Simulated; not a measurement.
# F2S2Ho2, PBE: a self-consistent calculation at fixed positions

Program: an electronic-structure code (development build), plane waves with its own PAW datasets. The cell is disordered. It was generated, and needn't be a real material.

## Input

Lengths are in Å, energies in eV and positions fractional. Keys for the starting density, mixing and convergence are left out.

```yaml
crystal:
  lattice:
    - [4.203012, 0.586127, -0.809746]
    - [-1.064752, 4.727623, 1.086511]
    - [-0.578225, -0.395269, 4.948704]
  atoms:
    - { symbol: F, position: [0.517203, 0.616148, 0.573545] }
    - { symbol: F, position: [0.538106, 0.974092, 0.871919] }
    - { symbol: S, position: [0.026584, 0.77575, 0.516406] }
    - { symbol: S, position: [0.048735, 0.111916, 0.790864] }
    - { symbol: Ho, position: [0.956516, 0.552721, 0.032108] }
    - { symbol: Ho, position: [0.499778, 0.093618, 0.324698] }
kpoints:
  mp_grid: { grid: [5, 4, 4], shift: [0.5, 0.5, 0.0] }
magnetization:
  spin_polarized: false
scf:
  occupations: { method: fermi_dirac }
  lower_state_search: "off"
hamiltonian:
  pseudopotentials: { kind: paw }
  xc: pbe
basis:
  ecutwfc: 420
```

## Result

- Free energy: -26057.5426 eV per cell, -4342.9238 eV per atom (its zero depends on the PAW datasets)
- Energy extrapolated to zero smearing: -26056.9036 eV per cell
- Valence electrons: 68
- k-points at the start of the run: 40
- Spin: not polarised

Electrons near each atom are the smooth valence density's integral over a sphere (radii in Å: F 0.96, S 1.32, Ho 1.40). The spheres may overlap, only waves up to 11 Å⁻¹ are summed, and the values aren't ionic charges.

| Atom | Electrons |
|---|---|
| F 1 | 6.69 |
| F 2 | 6.69 |
| S 3 | 5.47 |
| S 4 | 5.41 |
| Ho 5 | 18.99 |
| Ho 6 | 19.03 |

Long-wave Fourier components of the smooth valence density, as its integral over the cell times exp(-iG·r), in electrons:

| h k l | d, Å | Re | Im |
|---|---|---|---|
| 0 1 0 | 4.884 | 3.75 | 2.88 |
| 0 0 1 | 4.709 | 4.44 | -6.51 |
| 1 0 0 | 4.098 | -5.05 | 4.66 |
| 1 0 -1 | 3.675 | 19.5 | -2.69 |
| 0 1 1 | 3.648 | -18.8 | -1.96 |
| 1 -1 0 | 3.260 | -21.5 | -12.4 |
| 1 -1 -1 | 3.215 | -0.41 | -16.3 |
| 0 1 -1 | 3.180 | -3.83 | 5.64 |
| 1 1 0 | 3.031 | -24.7 | 5.06 |
| 1 1 -1 | 2.719 | -24.2 | -12.3 |
| 1 0 1 | 2.719 | 17.5 | 8.88 |
| 0 2 0 | 2.442 | 17.4 | -22.2 |
| 1 1 1 | 2.407 | -5.23 | 9.10 |
| 1 0 -2 | 2.365 | 13.6 | 16.9 |

This state isn't known to be the ground state.
